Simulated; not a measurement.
# K2TaS2O8, r2SCAN: a self-consistent calculation at fixed positions

Program: an electronic-structure code (development build), plane waves with its own PAW datasets. The cell is a known structure type with other elements put in, at an estimated volume. It was generated, and needn't be a real material.

## Input

Lengths are in Å, energies in eV and positions fractional. Keys for the starting density, mixing and convergence are left out.

```yaml
crystal:
  lattice:
    - [2.723861, 4.717864, 0.0]
    - [-2.723861, 4.717864, 0.0]
    - [0.0, -3.145239, 6.892324]
  atoms:
    - { symbol: K, position: [0.79833, 0.79834, 0.395] }
    - { symbol: K, position: [0.20167, 0.20166, 0.605] }
    - { symbol: Ta, position: [0.0, 0.0, 0.0] }
    - { symbol: S, position: [0.4033, 0.4033, 0.2099] }
    - { symbol: S, position: [0.5967, 0.5967, 0.7901] }
    - { symbol: O, position: [0.333, 0.333, 0.999] }
    - { symbol: O, position: [0.667, 0.667, 0.001] }
    - { symbol: O, position: [0.723, 0.279, 0.281] }
    - { symbol: O, position: [0.279, 0.723, 0.281] }
    - { symbol: O, position: [0.279, 0.279, 0.281] }
    - { symbol: O, position: [0.721, 0.721, 0.719] }
    - { symbol: O, position: [0.721, 0.277, 0.719] }
    - { symbol: O, position: [0.277, 0.721, 0.719] }
kpoints:
  mp_grid: { grid: [4, 4, 3], shift: [0.5, 0.5, 0.0] }
magnetization:
  spin_polarized: false
scf:
  occupations: { method: fermi_dirac }
  lower_state_search: "off"
hamiltonian:
  pseudopotentials: { kind: paw }
  xc: r2scan
basis:
  ecutwfc: 500
```

## Result

- Free energy: -19386.8465 eV per cell, -1491.2959 eV per atom (its zero depends on the PAW datasets)
- Energy extrapolated to zero smearing: -19386.6889 eV per cell
- Valence electrons: 91
- k-points at the start of the run: 16
- Spin: not polarised

Electrons near each atom are the smooth valence density's integral over a sphere (radii in Å: K 1.40, Ta 1.40, S 1.32, O 0.95). The spheres may overlap, only waves up to 11 Å⁻¹ are summed, and the values aren't ionic charges.

| Atom | Electrons |
|---|---|
| K 1 | 7.86 |
| K 2 | 7.86 |
| Ta 3 | 10.65 |
| S 4 | 10.28 |
| S 5 | 10.28 |
| O 6 | 5.98 |
| O 7 | 5.98 |
| O 8 | 5.96 |
| O 9 | 5.96 |
| O 10 | 5.96 |
| O 11 | 5.96 |
| O 12 | 5.96 |
| O 13 | 5.96 |

Long-wave Fourier components of the smooth valence density, as its integral over the cell times exp(-iG·r), in electrons:

| h k l | d, Å | Re | Im |
|---|---|---|---|
| 0 0 1 | 6.892 | 6.04 | 0.00 |
| 1 0 0 | 4.600 | -4.01 | 0.00 |
| 0 1 0 | 4.600 | -4.01 | 0.00 |
| 1 1 -1 | 4.600 | -4.01 | 0.00 |
| 1 0 -1 | 4.292 | 6.52 | 0.00 |
| 0 1 -1 | 4.292 | 6.52 | 0.00 |
| 1 1 0 | 4.292 | 6.52 | 0.00 |
| 1 0 1 | 3.485 | -5.86 | 0.00 |
| 0 1 1 | 3.485 | -5.86 | 0.00 |
| 1 1 -2 | 3.485 | -5.86 | 0.00 |
| 0 0 2 | 3.446 | -11.5 | 0.00 |
| 0 1 -2 | 3.110 | 18.3 | 0.00 |
| 1 0 -2 | 3.110 | 18.3 | 0.00 |
| 1 1 1 | 3.110 | 18.3 | 0.00 |

This state isn't known to be the ground state.
